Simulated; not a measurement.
# ZrF6Cs2, PBE: a self-consistent calculation at fixed positions

Program: an electronic-structure code (development build), plane waves with its own PAW datasets. The cell matches entry 1534287 of the Crystallography Open Database, at 1.003 times its volume per atom.

## Input

Lengths are in Å, energies in eV and positions fractional. Keys for the starting density, mixing and convergence are left out.

```yaml
crystal:
  lattice:
    - [3.208376, 5.557068, 0.0]
    - [-3.208376, 5.557068, 0.0]
    - [0.0, 0.0, 5.015278]
  atoms:
    - { symbol: Zr, position: [0.0, 0.0, 0.0] }
    - { symbol: F, position: [0.16, 0.68, 0.198] }
    - { symbol: F, position: [0.16, 0.16, 0.198] }
    - { symbol: F, position: [0.68, 0.16, 0.198] }
    - { symbol: F, position: [0.84, 0.32, 0.802] }
    - { symbol: F, position: [0.32, 0.84, 0.802] }
    - { symbol: F, position: [0.84, 0.84, 0.802] }
    - { symbol: Cs, position: [0.3333, 0.3334, 0.692] }
    - { symbol: Cs, position: [0.6667, 0.6666, 0.308] }
kpoints:
  mp_grid: { grid: [3, 3, 4], shift: [0.0, 0.0, 0.5] }
magnetization:
  spin_polarized: false
scf:
  occupations: { method: fermi_dirac }
  lower_state_search: "off"
hamiltonian:
  pseudopotentials: { kind: paw }
  xc: pbe
basis:
  ecutwfc: 420
```

## Result

- Free energy: -20389.4654 eV per cell, -2265.4962 eV per atom (its zero depends on the PAW datasets)
- Energy extrapolated to zero smearing: -20389.4654 eV per cell
- Valence electrons: 72
- k-points at the start of the run: 12
- Spin: not polarised

Electrons near each atom are the smooth valence density's integral over a sphere (radii in Å: Zr 1.40, F 0.96, Cs 1.40). The spheres may overlap, only waves up to 11 Å⁻¹ are summed, and the values aren't ionic charges.

| Atom | Electrons |
|---|---|
| Zr 1 | 10.41 |
| F 2 | 6.72 |
| F 3 | 6.72 |
| F 4 | 6.72 |
| F 5 | 6.72 |
| F 6 | 6.72 |
| F 7 | 6.72 |
| Cs 8 | 6.70 |
| Cs 9 | 6.70 |

Long-wave Fourier components of the smooth valence density, as its integral over the cell times exp(-iG·r), in electrons:

| h k l | d, Å | Re | Im |
|---|---|---|---|
| 0 1 0 | 5.557 | 11.4 | 0.00 |
| 1 0 0 | 5.557 | 11.4 | 0.00 |
| 1 1 0 | 5.557 | 11.4 | 0.00 |
| 0 0 1 | 5.015 | 17.1 | 0.00 |
| 0 1 1 | 3.723 | 9.08 | 0.00 |
| 0 1 -1 | 3.723 | 13.2 | 0.00 |
| 1 0 1 | 3.723 | 9.08 | 0.00 |
| 1 0 -1 | 3.723 | 13.2 | 0.00 |
| 1 1 1 | 3.723 | 13.2 | 0.00 |
| 1 1 -1 | 3.723 | 9.08 | 0.00 |
| 1 -1 0 | 3.208 | 1.75 | 0.00 |
| 1 2 0 | 3.208 | 1.75 | 0.00 |
| 2 1 0 | 3.208 | 1.75 | 0.00 |
| 0 2 0 | 2.779 | -13.0 | 0.00 |

This state isn't known to be the ground state.
